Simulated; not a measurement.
# NiO2H2, a composed functional: a self-consistent calculation at fixed positions

Program: an electronic-structure code (development build), plane waves with its own PAW datasets. The cell is a known structure type with other elements put in, at an estimated volume. It was generated, and needn't be a real material.

## Input

Lengths are in Å, energies in eV and positions fractional. Keys for the starting density, mixing and convergence are left out.

```yaml
crystal:
  lattice:
    - [1.611675, 2.791501, 0.0]
    - [-1.611675, 2.791501, 0.0]
    - [0.0, 0.0, 4.443265]
  atoms:
    - { symbol: Ni, position: [0.0, 0.0, 0.0], spin: 2.0 }
    - { symbol: O, position: [0.3333, 0.3334, 0.226], spin: 0.0 }
    - { symbol: O, position: [0.6667, 0.6666, 0.774], spin: 0.0 }
    - { symbol: H, position: [0.3333, 0.3334, 0.446], spin: 0.0 }
    - { symbol: H, position: [0.6667, 0.6666, 0.554], spin: 0.0 }
kpoints:
  mp_grid: { grid: [4, 4, 2], shift: [0, 0, 0] }
magnetization:
  spin_polarized: true
scf:
  occupations: { method: fermi_dirac }
hamiltonian:
  pseudopotentials: { kind: paw }
  xc: { exchange: pbe, correlation: pbe, exx: { coeff: 0.171 } }
basis:
  ecutwfc: 420
```

## Result

The hybrid ran on the mesh above. Its free energy and density were then corrected to a 6×6×4 mesh, by adding the change that a PBE run showed between the two meshes.

- Free energy: -7005.2694 eV per cell, -1401.0539 eV per atom (its zero depends on the PAW datasets)
- Valence electrons: 32
- k-points at the start of the run: 14
- Spin: collinear
- Total spin moment of the cell: about 2.0 μB

Electrons near each atom are the smooth valence density's integral over a sphere (radii in Å: Ni 1.38, O 0.95, H 0.66). The spheres may overlap, only waves up to 11 Å⁻¹ are summed, and the values aren't ionic charges. The spin moments are the program's own, from other spheres that don't overlap.

| Atom | Electrons | Spin moment, μB |
|---|---|---|
| Ni 1 | 17.40 | 1.71 |
| O 2 | 5.87 | 0.06 |
| O 3 | 5.87 | 0.06 |
| H 4 | 1.03 | 0.00 |
| H 5 | 1.03 | 0.00 |

Long-wave Fourier components of the smooth valence density, as its integral over the cell times exp(-iG·r), in electrons:

| h k l | d, Å | Re | Im |
|---|---|---|---|
| 0 0 1 | 4.443 | 15.7 | 0.00 |
| 0 1 0 | 2.792 | 8.24 | 0.00 |
| 1 0 0 | 2.792 | 8.24 | 0.00 |
| 1 1 0 | 2.792 | 8.24 | 0.00 |
| 0 1 1 | 2.364 | 5.05 | 0.00 |
| 0 1 -1 | 2.364 | 18.3 | 0.00 |
| 1 0 1 | 2.364 | 5.05 | 0.00 |
| 1 0 -1 | 2.364 | 18.3 | 0.00 |
| 1 1 1 | 2.364 | 18.3 | 0.00 |
| 1 1 -1 | 2.364 | 5.05 | 0.00 |
| 0 0 2 | 2.222 | 5.15 | 0.00 |
| 0 1 2 | 1.738 | 10.5 | 0.00 |
| 0 1 -2 | 1.738 | 12.3 | 0.00 |
| 1 0 2 | 1.738 | 10.5 | 0.00 |

This state isn't known to be the ground state.
